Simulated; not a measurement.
# NClH4, HSE06: a self-consistent calculation at fixed positions

Program: an electronic-structure code (development build), plane waves with its own PAW datasets. The cell is a known structure type with other elements put in, at an estimated volume. It was generated, and needn't be a real material.

## Input

Lengths are in Å, energies in eV and positions fractional. Keys for the starting density, mixing and convergence are left out.

```yaml
crystal:
  lattice:
    - [3.954143, 0.0, 0.0]
    - [0.0, 3.954143, 0.0]
    - [0.0, 0.0, 3.954143]
  atoms:
    - { symbol: "N", position: [0.0, 0.0, 0.0] }
    - { symbol: Cl, position: [0.5, 0.5, 0.5] }
    - { symbol: H, position: [0.148, 0.148, 0.148] }
    - { symbol: H, position: [0.148, 0.852, 0.852] }
    - { symbol: H, position: [0.852, 0.852, 0.148] }
    - { symbol: H, position: [0.852, 0.148, 0.852] }
kpoints:
  mp_grid: { grid: [3, 3, 3], shift: [0, 0, 0] }
magnetization:
  spin_polarized: false
scf:
  occupations: { method: fermi_dirac }
hamiltonian:
  pseudopotentials: { kind: paw }
  xc: hse06
basis:
  ecutwfc: 420
```

## Result

The hybrid ran on the mesh above. Its free energy and density were then corrected to a 5×5×5 mesh, by adding the change that a PBE run showed between the two meshes.

- Free energy: -1531.3220 eV per cell, -255.2203 eV per atom (its zero depends on the PAW datasets)
- Valence electrons: 16
- k-points at the start of the run: 4
- Spin: not polarised

Electrons near each atom are the smooth valence density's integral over a sphere (radii in Å: N 1.02, Cl 1.28, H 0.66). The spheres may overlap, only waves up to 11 Å⁻¹ are summed, and the values aren't ionic charges.

| Atom | Electrons |
|---|---|
| N 1 | 5.72 |
| Cl 2 | 6.23 |
| H 3 | 0.95 |
| H 4 | 0.95 |
| H 5 | 0.95 |
| H 6 | 0.95 |

Long-wave Fourier components of the smooth valence density, as its integral over the cell times exp(-iG·r), in electrons:

| h k l | d, Å | Re | Im |
|---|---|---|---|
| 0 0 1 | 3.954 | 0.73 | 0.00 |
| 0 1 0 | 3.954 | 0.73 | 0.00 |
| 1 0 0 | 3.954 | 0.73 | 0.00 |
| 0 1 1 | 2.796 | 7.21 | 0.00 |
| 0 1 -1 | 2.796 | 7.21 | 0.00 |
| 1 0 1 | 2.796 | 7.21 | 0.00 |
| 1 0 -1 | 2.796 | 7.21 | 0.00 |
| 1 1 0 | 2.796 | 7.21 | 0.00 |
| 1 -1 0 | 2.796 | 7.21 | 0.00 |
| 1 1 1 | 2.283 | 1.02 | 0.80 |
| 1 1 -1 | 2.283 | 1.02 | -0.80 |
| 1 -1 1 | 2.283 | 1.02 | -0.80 |
| 1 -1 -1 | 2.283 | 1.02 | 0.80 |
| 0 0 2 | 1.977 | 3.13 | 0.00 |

This state isn't known to be the ground state.
